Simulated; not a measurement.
# Y2O2Br2, PBE: a self-consistent calculation at fixed positions

Program: an electronic-structure code (development build), plane waves with its own PAW datasets. The cell is a known structure type with other elements put in, then strained and with its atoms displaced. It was generated, and needn't be a real material.

## Input

Lengths are in Å, energies in eV and positions fractional. Keys for the starting density, mixing and convergence are left out.

```yaml
crystal:
  lattice:
    - [4.19485, -0.033313, -0.078986]
    - [-0.027871, 3.538755, 0.006744]
    - [-0.170935, 0.017445, 9.174763]
  atoms:
    - { symbol: "Y", position: [0.247646, 0.264301, 0.100991], spin: 0.1667 }
    - { symbol: "Y", position: [0.765787, 0.751554, 0.890979], spin: 0.1667 }
    - { symbol: O, position: [0.256444, 0.746901, 0.968224], spin: 0.1667 }
    - { symbol: O, position: [0.752484, 0.23949, 0.035584], spin: 0.1667 }
    - { symbol: Br, position: [0.260095, 0.761541, 0.325104], spin: 0.1667 }
    - { symbol: Br, position: [0.755754, 0.219303, 0.672752], spin: 0.1667 }
kpoints:
  mp_grid: { grid: [4, 5, 2], shift: [0.0, 0.5, 0.5] }
magnetization:
  spin_polarized: true
scf:
  occupations: { method: fermi_dirac, width: 0.0468 }
hamiltonian:
  pseudopotentials: { kind: paw }
  xc: pbe
basis:
  ecutwfc: 420
total_charge: -1.0
```

## Result

- Free energy: -14400.5270 eV per cell, -2400.0878 eV per atom (its zero depends on the PAW datasets)
- Energy extrapolated to zero smearing: -14400.5139 eV per cell
- Valence electrons: 49
- k-points at the start of the run: 20
- Spin: collinear
- Total spin moment of the cell: about 0.7 μB

Electrons near each atom are the smooth valence density's integral over a sphere (radii in Å: Y 1.40, O 0.95, Br 1.40). The spheres may overlap, only waves up to 11 Å⁻¹ are summed, and the values aren't ionic charges. The spin moments are the program's own, from other spheres that don't overlap.

| Atom | Electrons | Spin moment, μB |
|---|---|---|
| Y 1 | 9.44 | 0.05 |
| Y 2 | 9.40 | 0.10 |
| O 3 | 5.84 | 0.04 |
| O 4 | 5.82 | 0.03 |
| Br 5 | 6.25 | 0.01 |
| Br 6 | 6.27 | 0.01 |

Long-wave Fourier components of the smooth valence density, as its integral over the cell times exp(-iG·r), in electrons:

| h k l | d, Å | Re | Im |
|---|---|---|---|
| 0 0 1 | 9.170 | 21.3 | 0.24 |
| 0 0 2 | 4.585 | 8.09 | -0.09 |
| 1 0 0 | 4.192 | 0.61 | 0.00 |
| 1 0 -1 | 3.868 | 14.1 | -0.99 |
| 1 0 1 | 3.760 | -12.6 | 0.38 |
| 0 1 0 | 3.538 | 0.73 | 0.06 |
| 0 1 1 | 3.305 | -3.80 | 0.48 |
| 0 1 -1 | 3.297 | 2.65 | -0.76 |
| 1 0 -2 | 3.153 | 2.02 | -0.72 |
| 0 0 3 | 3.057 | 9.13 | -0.44 |
| 1 0 2 | 3.038 | -1.85 | -0.44 |
| 0 1 2 | 2.806 | -17.5 | -0.41 |
| 0 1 -2 | 2.797 | 16.7 | -0.52 |
| 1 -1 0 | 2.725 | -3.73 | 1.21 |

This state isn't known to be the ground state.
